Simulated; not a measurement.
# Cr2Te2, r2SCAN: a self-consistent calculation at fixed positions

Program: an electronic-structure code (development build), plane waves with its own PAW datasets. The cell is a known structure type with other elements put in, at an estimated volume. It was generated, and needn't be a real material.

## Input

Lengths are in Å, energies in eV and positions fractional. Keys for the starting density, mixing and convergence are left out.

```yaml
crystal:
  lattice:
    - [5.72681684, 2.86340842, 2.86340842]
    - [2.86340842, 5.72681684, 2.86340842]
    - [2.86340842, 2.86340842, 5.72681684]
  atoms:
    - { symbol: Cr, position: [0.0, 0.0, 0.0], spin: 3.0 }
    - { symbol: Cr, position: [0.5, 0.5, 0.5], spin: 3.0 }
    - { symbol: Te, position: [0.25, 0.25, 0.25] }
    - { symbol: Te, position: [0.75, 0.75, 0.75] }
kpoints:
  mp_grid: { grid: [5, 5, 5], shift: [0.0, 0.0, 0.0] }
magnetization:
  spin_polarized: true
scf:
  occupations: { method: fermi_dirac, width: 0.027 }
hamiltonian:
  pseudopotentials: { kind: paw }
  xc: r2scan
basis:
  ecutwfc: 500
```

## Result

- Free energy: -20756.4848 eV per cell, -5189.1212 eV per atom (its zero depends on the PAW datasets)
- Energy extrapolated to zero smearing: -20756.4810 eV per cell
- Valence electrons: 60
- k-points at the start of the run: 19
- Spin: collinear
- Total spin moment of the cell: about 8.0 μB

Electrons near each atom are the smooth valence density's integral over a sphere (radii in Å: Cr 1.40, Te 1.40). The spheres may overlap, only waves up to 11 Å⁻¹ are summed, and the values aren't ionic charges. The spin moments are the program's own, from other spheres that don't overlap.

| Atom | Electrons | Spin moment, μB |
|---|---|---|
| Cr 1 | 12.97 | 3.85 |
| Cr 2 | 12.97 | 3.85 |
| Te 3 | 14.25 | -0.15 |
| Te 4 | 14.25 | -0.15 |

Long-wave Fourier components of the smooth valence density, as the integral over the cell of the density times exp(-iG·r), in electrons:

| h k l | d, Å | Re | Im |
|---|---|---|---|
| 0 1 1 | 3.306 | -0.50 | 0.00 |
| 1 0 1 | 3.306 | -0.50 | 0.00 |
| 1 1 0 | 3.306 | -0.50 | 0.00 |
| 2 2 2 | 3.306 | -0.51 | 0.00 |
| 1 1 2 | 2.863 | 36.2 | 0.00 |
| 1 2 1 | 2.863 | 36.2 | 0.00 |
| 2 1 1 | 2.863 | 36.2 | 0.00 |
| 0 1 -1 | 2.025 | 25.7 | 0.00 |
| 1 0 -1 | 2.025 | 25.7 | 0.00 |
| 1 -1 0 | 2.025 | 25.7 | 0.00 |
| 2 3 3 | 2.025 | 25.7 | 0.00 |
| 3 2 3 | 2.025 | 25.7 | 0.00 |
| 3 3 2 | 2.025 | 25.7 | 0.00 |
| 1 3 2 | 1.727 | 1.72 | 0.00 |

This state isn't known to be the ground state.
